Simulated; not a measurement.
# B6N12Na2Sr8, BLYP: a self-consistent calculation at fixed positions

Program: an electronic-structure code (development build), plane waves with its own PAW datasets. The cell is a slab in vacuum. It was generated, and needn't be a real material.

## Input

Lengths are in Å, energies in eV and positions fractional. Keys for the starting density, mixing and convergence are left out.

```yaml
crystal:
  lattice:
    - [6.78008, 0.0, 0.0]
    - [2.073091, 6.461254, 0.0]
    - [0.0, 0.0, 26.23332971]
  atoms:
    - { symbol: B, position: [0.328, 0.193948, 0.43013258] }
    - { symbol: B, position: [0.828736, 0.719281, 0.63760123] }
    - { symbol: B, position: [0.574043, 0.423208, 0.3241775] }
    - { symbol: B, position: [0.080485, 0.951583, 0.53315985] }
    - { symbol: B, position: [0.830243, 0.689212, 0.4288614] }
    - { symbol: B, position: [0.334168, 0.217565, 0.63959191] }
    - { symbol: "N", position: [0.242484, 0.09789, 0.39251839] }
    - { symbol: "N", position: [0.745293, 0.623415, 0.60219534] }
    - { symbol: "N", position: [0.40373, 0.602416, 0.32440395] }
    - { symbol: "N", position: [0.910313, 0.131973, 0.53444066] }
    - { symbol: "N", position: [0.422878, 0.282109, 0.46607488] }
    - { symbol: "N", position: [0.91838, 0.811797, 0.67533507] }
    - { symbol: "N", position: [0.758595, 0.248901, 0.32463603] }
    - { symbol: "N", position: [0.260269, 0.776634, 0.53412668] }
    - { symbol: "N", position: [0.744353, 0.60812, 0.46603955] }
    - { symbol: "N", position: [0.247817, 0.138461, 0.67598471] }
    - { symbol: "N", position: [0.91987, 0.769767, 0.39286449] }
    - { symbol: "N", position: [0.423551, 0.301337, 0.60279761] }
    - { symbol: Na, position: [0.081717, 0.923933, 0.32401529] }
    - { symbol: Na, position: [0.584348, 0.454854, 0.53351317] }
    - { symbol: Sr, position: [0.58055, 0.923966, 0.32452762] }
    - { symbol: Sr, position: [0.087796, 0.451059, 0.53402229] }
    - { symbol: Sr, position: [0.830438, 0.190546, 0.42913282] }
    - { symbol: Sr, position: [0.335925, 0.719495, 0.63897519] }
    - { symbol: Sr, position: [0.330293, 0.691217, 0.42995912] }
    - { symbol: Sr, position: [0.831674, 0.220367, 0.63908842] }
    - { symbol: Sr, position: [0.081241, 0.423926, 0.32473319] }
    - { symbol: Sr, position: [0.579727, 0.956423, 0.53369867] }
kpoints:
  mp_grid: { grid: [3, 3, 1], shift: [0.5, 0.0, 0.0] }
magnetization:
  spin_polarized: false
scf:
  occupations: { method: fermi_dirac, width: 0.0131 }
  lower_state_search: "off"
hamiltonian:
  pseudopotentials: { kind: paw }
  xc: blyp
efield:
  axis: 3
  dipole_correction: true
  amplitude: 0.031
basis:
  ecutwfc: 420
```

## Result

- Free energy: -37020.9106 eV per cell, -1322.1754 eV per atom (its zero depends on the PAW datasets)
- Energy extrapolated to zero smearing: -37020.9053 eV per cell
- Valence electrons: 176
- k-points at the start of the run: 5
- Spin: not polarised

Electrons near each atom are the smooth valence density's integral over a sphere (radii in Å: B 1.15, N 1.02, Na 1.40, Sr 1.40). The spheres may overlap, only waves up to 11 Å⁻¹ are summed, and the values aren't ionic charges.

| Atom | Electrons |
|---|---|
| B 1 | 4.07 |
| B 2 | 4.13 |
| B 3 | 3.86 |
| B 4 | 3.93 |
| B 5 | 4.48 |
| B 6 | 4.45 |
| N 7 | 4.98 |
| N 8 | 5.03 |
| N 9 | 4.95 |
| N 10 | 4.98 |
| N 11 | 5.01 |
| N 12 | 4.82 |
| N 13 | 4.90 |
| N 14 | 4.97 |
| N 15 | 5.05 |
| N 16 | 4.94 |
| N 17 | 5.07 |
| N 18 | 5.03 |
| Na 19 | 8.31 |
| Na 20 | 8.39 |
| Sr 21 | 7.98 |
| Sr 22 | 8.00 |
| Sr 23 | 8.00 |
| Sr 24 | 7.95 |
| Sr 25 | 8.01 |
| Sr 26 | 7.96 |
| Sr 27 | 7.98 |
| Sr 28 | 8.00 |

Long-wave Fourier components of the smooth valence density, as its integral over the cell times exp(-iG·r), in electrons:

| h k l | d, Å | Re | Im |
|---|---|---|---|
| 0 0 1 | 26.233 | -129 | -13.0 |
| 0 0 2 | 13.117 | 32.2 | 6.99 |
| 0 0 3 | 8.744 | 30.9 | 11.3 |
| 0 0 4 | 6.558 | -23.9 | -19.1 |
| 0 1 0 | 6.461 | -0.33 | -0.09 |
| 1 0 0 | 6.456 | -0.45 | -0.17 |
| 0 1 1 | 6.274 | 5.41 | -0.66 |
| 0 1 -1 | 6.274 | 2.09 | 2.59 |
| 1 0 1 | 6.269 | 2.28 | -3.73 |
| 1 0 -1 | 6.269 | 4.56 | 0.42 |
| 0 1 2 | 5.796 | -12.5 | 2.10 |
| 0 1 -2 | 5.796 | -7.37 | -7.52 |
| 1 0 2 | 5.792 | -6.09 | 10.0 |
| 1 0 -2 | 5.792 | -11.7 | -0.13 |

This state isn't known to be the ground state.
